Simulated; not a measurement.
# Re, r2SCAN: a self-consistent calculation at fixed positions

Program: an electronic-structure code (development build), plane waves with its own PAW datasets. The cell is a known structure type with other elements put in, at an estimated volume. It was generated, and needn't be a real material.

## Input

Lengths are in Å, energies in eV and positions fractional. Keys for the starting density, mixing and convergence are left out.

```yaml
crystal:
  lattice:
    - [-1.529835, 1.529835, 1.529835]
    - [1.529835, -1.529835, 1.529835]
    - [1.529835, 1.529835, -1.529835]
  atoms:
    - { symbol: Re, position: [0.0, 0.0, 0.0] }
kpoints:
  mp_grid: { grid: [8, 8, 8], shift: [0.0, 0.0, 0.0] }
magnetization:
  spin_polarized: false
scf:
  occupations: { method: fermi_dirac }
  lower_state_search: "off"
hamiltonian:
  pseudopotentials: { kind: paw }
  xc: r2scan
basis:
  ecutwfc: 500
```

## Result

- Free energy: -10880.5528 eV per cell, -10880.5528 eV per atom (its zero depends on the PAW datasets)
- Energy extrapolated to zero smearing: -10880.5374 eV per cell
- Valence electrons: 15
- k-points at the start of the run: 29
- Spin: not polarised

Electrons near each atom are the smooth valence density's integral over a sphere (radii in Å: Re 1.40). The spheres may overlap, only waves up to 11 Å⁻¹ are summed, and the values aren't ionic charges.

| Atom | Electrons |
|---|---|
| Re 1 | 14.07 |

Long-wave Fourier components of the smooth valence density, as its integral over the cell times exp(-iG·r), in electrons:

| h k l | d, Å | Re | Im |
|---|---|---|---|
| 1 0 -1 | 2.163 | 5.21 | 0.00 |
| 1 -1 0 | 2.163 | 5.21 | 0.00 |
| 0 0 1 | 2.163 | 5.21 | 0.00 |
| 0 1 0 | 2.163 | 5.21 | 0.00 |
| 0 1 -1 | 2.163 | 5.21 | 0.00 |
| 1 0 0 | 2.163 | 5.21 | 0.00 |
| 1 1 -1 | 1.530 | 2.35 | 0.00 |
| 1 -1 1 | 1.530 | 2.35 | 0.00 |
| 1 -1 -1 | 1.530 | 2.35 | 0.00 |
| 2 -1 -1 | 1.249 | 1.20 | 0.00 |
| 0 1 1 | 1.249 | 1.20 | 0.00 |
| 0 1 -2 | 1.249 | 1.20 | 0.00 |
| 0 2 -1 | 1.249 | 1.20 | 0.00 |
| 1 0 1 | 1.249 | 1.20 | 0.00 |

This state isn't known to be the ground state.
